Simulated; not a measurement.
# As2CaZn2, PBE: a self-consistent calculation at fixed positions

Program: an electronic-structure code (development build), plane waves with its own PAW datasets. The cell matches entry 7221219 of the Crystallography Open Database, at 0.973 times its volume per atom.

## Input

Lengths are in Å, energies in eV and positions fractional. Keys for the starting density, mixing and convergence are left out.

```yaml
crystal:
  lattice:
    - [4.124789, 0.0, 0.0]
    - [-2.062394, 3.572174, 0.0]
    - [0.0, 0.0, 6.947326]
  atoms:
    - { symbol: As, position: [0.3333, 0.6667, 0.2583] }
    - { symbol: As, position: [0.6667, 0.3333, 0.7417] }
    - { symbol: Ca, position: [0.0, 0.0, 0.0] }
    - { symbol: Zn, position: [0.3333, 0.6667, 0.6303] }
    - { symbol: Zn, position: [0.6667, 0.3333, 0.3697] }
kpoints:
  mp_grid: { grid: [5, 5, 3], shift: [0.0, 0.0, 0.5] }
magnetization:
  spin_polarized: false
scf:
  occupations: { method: cold, width: 0.0101 }
  lower_state_search: "off"
hamiltonian:
  pseudopotentials: { kind: paw }
  xc: pbe
basis:
  ecutwfc: 420
```

## Result

- Free energy: -18170.4163 eV per cell, -3634.0833 eV per atom (its zero depends on the PAW datasets)
- Energy extrapolated to zero smearing: -18170.4163 eV per cell
- Valence electrons: 64
- k-points at the start of the run: 24
- Spin: not polarised

Electrons near each atom are the smooth valence density's integral over a sphere (radii in Å: As 1.40, Ca 1.40, Zn 1.40). The spheres may overlap, only waves up to 11 Å⁻¹ are summed, and the values aren't ionic charges.

| Atom | Electrons |
|---|---|
| As 1 | 14.33 |
| As 2 | 14.33 |
| Ca 3 | 8.50 |
| Zn 4 | 11.34 |
| Zn 5 | 11.34 |

Long-wave Fourier components of the smooth valence density, as its integral over the cell times exp(-iG·r), in electrons:

| h k l | d, Å | Re | Im |
|---|---|---|---|
| 0 0 1 | 6.947 | -7.88 | 0.00 |
| 0 1 0 | 3.572 | -14.0 | 0.00 |
| 1 0 0 | 3.572 | -14.0 | 0.00 |
| 1 -1 0 | 3.572 | -14.0 | 0.00 |
| 0 0 2 | 3.474 | -16.9 | 0.00 |
| 0 1 1 | 3.177 | 19.5 | 0.00 |
| 0 1 -1 | 3.177 | 5.13 | 0.00 |
| 1 0 1 | 3.177 | 5.13 | 0.00 |
| 1 0 -1 | 3.177 | 19.5 | 0.00 |
| 1 -1 1 | 3.177 | 19.5 | 0.00 |
| 1 -1 -1 | 3.177 | 5.14 | 0.00 |
| 0 1 2 | 2.490 | 25.4 | 0.00 |
| 0 1 -2 | 2.490 | 2.52 | 0.00 |
| 1 0 2 | 2.490 | 2.52 | 0.00 |

This state isn't known to be the ground state.
